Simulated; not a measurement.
# SmSn3, PBE: a self-consistent calculation at fixed positions

Program: an electronic-structure code (development build), plane waves with its own PAW datasets. The cell is a known structure type with other elements put in, then strained and with its atoms displaced. It was generated, and needn't be a real material.

## Input

Lengths are in Å, energies in eV and positions fractional. Keys for the starting density, mixing and convergence are left out.

```yaml
crystal:
  lattice:
    - [4.624257, 0.103241, -0.091045]
    - [0.103241, 4.878626, 0.08557]
    - [-0.091045, 0.08557, 4.906977]
  atoms:
    - { symbol: Sm, position: [0.906556, 0.022074, 0.990495] }
    - { symbol: Sn, position: [0.02982, 0.553345, 0.436943] }
    - { symbol: Sn, position: [0.58176, 0.937305, 0.468909] }
    - { symbol: Sn, position: [0.481176, 0.501796, 0.063089] }
kpoints:
  mp_grid: { grid: [4, 4, 4], shift: [0.0, 0.5, 0.0] }
magnetization:
  spin_polarized: false
scf:
  occupations: { method: fermi_dirac }
  lower_state_search: "off"
hamiltonian:
  pseudopotentials: { kind: paw }
  xc: pbe
basis:
  ecutwfc: 420
```

## Result

- Free energy: -26313.3130 eV per cell, -6578.3282 eV per atom (its zero depends on the PAW datasets)
- Energy extrapolated to zero smearing: -26312.9255 eV per cell
- Valence electrons: 58
- k-points at the start of the run: 32
- Spin: not polarised

Electrons near each atom are the smooth valence density's integral over a sphere (radii in Å: Sm 1.40, Sn 1.40). The spheres may overlap, only waves up to 11 Å⁻¹ are summed, and the values aren't ionic charges.

| Atom | Electrons |
|---|---|
| Sm 1 | 13.81 |
| Sn 2 | 12.32 |
| Sn 3 | 12.37 |
| Sn 4 | 12.28 |

Long-wave Fourier components of the smooth valence density, as its integral over the cell times exp(-iG·r), in electrons:

| h k l | d, Å | Re | Im |
|---|---|---|---|
| 0 0 1 | 4.902 | 1.33 | -9.99 |
| 0 1 0 | 4.873 | 0.81 | 6.31 |
| 1 0 0 | 4.618 | 0.32 | 8.69 |
| 0 1 1 | 3.520 | 2.97 | -1.71 |
| 1 0 -1 | 3.429 | -0.27 | -0.35 |
| 1 1 0 | 3.429 | 0.84 | 10.9 |
| 0 1 -1 | 3.395 | -1.00 | -13.0 |
| 1 0 1 | 3.297 | -1.23 | 3.52 |
| 1 -1 0 | 3.280 | 1.54 | 13.0 |
| 1 1 -1 | 2.815 | 26.1 | -1.64 |
| 1 1 1 | 2.805 | 29.7 | 1.36 |
| 1 -1 -1 | 2.795 | 23.7 | 0.12 |
| 1 -1 1 | 2.662 | 24.1 | 2.47 |
| 0 0 2 | 2.451 | 22.3 | 3.23 |

This state isn't known to be the ground state.
